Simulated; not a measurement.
# TiCo, a composed functional: a self-consistent calculation at fixed positions

Program: an electronic-structure code (development build), plane waves with its own PAW datasets. The cell is a known structure type with other elements put in, at an estimated volume. It was generated, and needn't be a real material.

## Input

Lengths are in Å, energies in eV and positions fractional. Keys for the starting density, mixing and convergence are left out.

```yaml
crystal:
  lattice:
    - [0.0, 2.230212, 2.230212]
    - [2.230212, 0.0, 2.230212]
    - [2.230212, 2.230212, 0.0]
  atoms:
    - { symbol: Ti, position: [0.0, 0.0, 0.0] }
    - { symbol: Co, position: [0.5, 0.5, 0.5] }
kpoints:
  mp_grid: { grid: [7, 7, 7], shift: [0.0, 0.0, 0.0] }
magnetization:
  spin_polarized: false
scf:
  occupations: { method: fermi_dirac }
  lower_state_search: "off"
hamiltonian:
  pseudopotentials: { kind: paw }
  xc: { exchange: { rpbe: 0.19, b88: 0.81 }, correlation: lyp }
basis:
  ecutwfc: 420
```

## Result

- Free energy: -7638.2771 eV per cell, -3819.1386 eV per atom (its zero depends on the PAW datasets)
- Energy extrapolated to zero smearing: -7638.2599 eV per cell
- Valence electrons: 29
- k-points at the start of the run: 20
- Spin: not polarised

Electrons near each atom are the smooth valence density's integral over a sphere (radii in Å: Ti 1.40, Co 1.39). The spheres may overlap, only waves up to 11 Å⁻¹ are summed, and the values aren't ionic charges.

| Atom | Electrons |
|---|---|
| Ti 1 | 11.94 |
| Co 2 | 17.85 |

Long-wave Fourier components of the smooth valence density, as its integral over the cell times exp(-iG·r), in electrons:

| h k l | d, Å | Re | Im |
|---|---|---|---|
| 0 0 1 | 2.575 | -5.18 | 0.00 |
| 0 1 0 | 2.575 | -5.18 | 0.00 |
| 1 0 0 | 2.575 | -5.18 | 0.00 |
| 1 1 1 | 2.575 | -5.18 | 0.00 |
| 0 1 1 | 2.230 | 16.1 | 0.00 |
| 1 0 1 | 2.230 | 16.1 | 0.00 |
| 1 1 0 | 2.230 | 16.1 | 0.00 |
| 0 1 -1 | 1.577 | 10.9 | 0.00 |
| 1 0 -1 | 1.577 | 10.9 | 0.00 |
| 1 1 2 | 1.577 | 10.9 | 0.00 |
| 1 2 1 | 1.577 | 10.9 | 0.00 |
| 1 -1 0 | 1.577 | 10.9 | 0.00 |
| 2 1 1 | 1.577 | 10.9 | 0.00 |
| 0 1 2 | 1.345 | -3.77 | 0.00 |

This state isn't known to be the ground state.
